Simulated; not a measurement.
# Cs4Si2As4, ωPBEh: a self-consistent calculation at fixed positions

Program: an electronic-structure code (development build), plane waves with its own PAW datasets. The cell is strained, with displaced atoms. It was generated, and needn't be a real material.

## Input

Lengths are in Å, energies in eV and positions fractional. Keys for the starting density, mixing and convergence are left out.

```yaml
crystal:
  lattice:
    - [-0.005516, 0.046817, 6.616138]
    - [7.40082, -3.697244, 3.274267]
    - [7.449738, 3.779937, -3.28666]
  atoms:
    - { symbol: Cs, position: [0.376391, 0.998123, 0.700546] }
    - { symbol: Cs, position: [0.654054, 0.980893, 0.303728] }
    - { symbol: Cs, position: [0.15153, 0.683539, 0.017757] }
    - { symbol: Cs, position: [0.835785, 0.301733, 0.982725] }
    - { symbol: Si, position: [0.264684, 0.497107, 0.538101] }
    - { symbol: Si, position: [0.752748, 0.499793, 0.484868] }
    - { symbol: As, position: [0.342497, 0.719804, 0.444024] }
    - { symbol: As, position: [0.649902, 0.259148, 0.555627] }
    - { symbol: As, position: [0.155247, 0.447268, 0.738074] }
    - { symbol: As, position: [0.831077, 0.57177, 0.249367] }
kpoints:
  mp_grid: { grid: [2, 2, 2], shift: [0, 0, 0] }
magnetization:
  spin_polarized: false
scf:
  occupations: { method: fermi_dirac }
hamiltonian:
  pseudopotentials: { kind: paw }
  xc: wpbeh
basis:
  ecutwfc: 420
```

## Result

The hybrid ran on the mesh above. Its free energy and density were then corrected to a 4×3×3 mesh, by adding the change that a PBE run showed between the two meshes.

- Free energy: -43392.3524 eV per cell, -4339.2352 eV per atom (its zero depends on the PAW datasets)
- Valence electrons: 104
- k-points at the start of the run: 8
- Spin: not polarised

Electrons near each atom are the smooth valence density's integral over a sphere (radii in Å: Cs 1.40, Si 1.40, As 1.40). The spheres may overlap, only waves up to 11 Å⁻¹ are summed, and the values aren't ionic charges.

| Atom | Electrons |
|---|---|
| Cs 1 | 6.68 |
| Cs 2 | 6.69 |
| Cs 3 | 6.69 |
| Cs 4 | 6.69 |
| Si 5 | 3.73 |
| Si 6 | 3.42 |
| As 7 | 14.28 |
| As 8 | 14.07 |
| As 9 | 14.30 |
| As 10 | 14.13 |

Long-wave Fourier components of the smooth valence density, as its integral over the cell times exp(-iG·r), in electrons:

| h k l | d, Å | Re | Im |
|---|---|---|---|
| 0 1 1 | 7.425 | 23.2 | -0.06 |
| 0 0 1 | 6.742 | -23.7 | 0.38 |
| 0 1 0 | 6.681 | -26.2 | 1.93 |
| 1 0 -1 | 6.047 | -0.66 | 1.32 |
| 1 1 0 | 6.039 | 0.84 | 3.46 |
| 1 0 0 | 5.004 | -2.41 | 1.21 |
| 1 1 -1 | 4.933 | -0.64 | -1.87 |
| 1 1 1 | 4.162 | -22.9 | -2.19 |
| 0 1 2 | 4.157 | -9.06 | -0.62 |
| 1 -1 -1 | 4.138 | 21.3 | 1.87 |
| 1 0 -2 | 4.125 | -17.2 | -0.44 |
| 0 2 1 | 4.114 | -11.2 | 3.31 |
| 1 2 0 | 4.092 | 15.5 | -1.94 |
| 1 -1 -2 | 3.967 | -1.86 | -1.05 |

This state isn't known to be the ground state.
